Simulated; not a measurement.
# Cu3SbSe4, PBE +U: a self-consistent calculation at fixed positions

Program: an electronic-structure code (development build), plane waves with its own PAW datasets. The cell is strained, with displaced atoms. It was generated, and needn't be a real material.

## Input

Lengths are in Å, energies in eV and positions fractional. Keys for the starting density, mixing and convergence are left out.

```yaml
crystal:
  lattice:
    - [0.060756, 5.562141, -0.090358]
    - [5.681839, 0.060756, -0.015456]
    - [2.886697, 2.901472, -5.692812]
  atoms:
    - { symbol: Cu, position: [0.495371, 0.489338, 0.041926], spin: 1, spin_axis: [0.60728, -0.13159, 0.78352] }
    - { symbol: Sb, position: [0.003914, 0.002765, 0.987317] }
    - { symbol: Se, position: [0.601815, 0.612091, 0.272771] }
    - { symbol: Se, position: [0.395295, 0.860266, 0.785347] }
    - { symbol: Se, position: [0.105815, 0.131956, 0.258291] }
    - { symbol: Se, position: [0.903369, 0.415941, 0.721208] }
    - { symbol: Cu, position: [0.741373, 0.266919, 0.497785], spin: 1, spin_axis: [-0.00807, -0.61941, 0.78503] }
    - { symbol: Cu, position: [0.236408, 0.751568, 0.517549], spin: 1, spin_axis: [-0.8914, 0.29686, -0.34245] }
kpoints:
  mp_grid: { grid: [4, 4, 3], shift: [0.0, 0.5, 0.0] }
magnetization:
  noncollinear: true
  spin_orbit: false
scf:
  occupations: { method: gaussian, width: 0.1602 }
hamiltonian:
  pseudopotentials: { kind: paw }
  xc: pbe
  hubbard:
    projectors: all-electron-ortho-atomic
    sites: [{ species: Cu, l: d, u_eff: 1.71 }]
basis:
  ecutwfc: 420
```

## Result

- Free energy: -48236.3641 eV per cell, -6029.5455 eV per atom (its zero depends on the PAW datasets)
- Energy extrapolated to zero smearing: -48236.3605 eV per cell
- Valence electrons: 136
- k-points at the start of the run: 48
- Spin: spinor wavefunctions, with every site's spin moment under 0.01 μB

Electrons near each atom are the smooth valence density's integral over a sphere (radii in Å: Cu 1.40, Sb 1.40, Se 1.40). The spheres may overlap, only waves up to 11 Å⁻¹ are summed, and the values aren't ionic charges.

| Atom | Electrons |
|---|---|
| Cu 1 | 18.65 |
| Sb 2 | 13.21 |
| Se 3 | 15.20 |
| Se 4 | 15.20 |
| Se 5 | 15.12 |
| Se 6 | 15.23 |
| Cu 7 | 18.65 |
| Cu 8 | 18.69 |

Eigenvalues of the Hubbard occupation matrices (spin and orbital together):

- Cu 1 3d: 0.97 0.97 0.98 0.98 0.98 0.98 0.98 0.98 0.99 0.99
- Cu 7 3d: 0.97 0.97 0.98 0.98 0.98 0.98 0.99 0.99 0.99 0.99
- Cu 8 3d: 0.96 0.96 0.98 0.98 0.99 0.99 0.99 0.99 0.99 0.99

Long-wave Fourier components of the smooth valence density, as its integral over the cell times exp(-iG·r), in electrons:

| h k l | d, Å | Re | Im |
|---|---|---|---|
| 0 0 1 | 5.638 | -7.73 | -2.32 |
| 0 1 1 | 5.083 | -5.08 | 4.95 |
| 0 1 0 | 5.063 | -11.1 | 1.14 |
| 1 0 1 | 5.051 | -6.42 | 1.26 |
| 1 0 0 | 4.924 | -4.49 | -1.60 |
| 1 1 1 | 4.016 | -6.61 | -8.92 |
| 1 -1 0 | 3.931 | -5.26 | -0.18 |
| 1 1 2 | 3.313 | 60.6 | 37.0 |
| 1 -1 1 | 3.254 | 52.1 | -45.6 |
| 1 1 0 | 3.231 | 52.6 | -42.7 |
| 1 -1 -1 | 3.196 | 49.6 | 52.4 |
| 1 0 2 | 3.161 | -4.06 | 0.45 |
| 0 1 2 | 3.142 | -5.79 | 11.2 |
| 0 1 -1 | 3.127 | 6.19 | -1.78 |

This state isn't known to be the ground state.
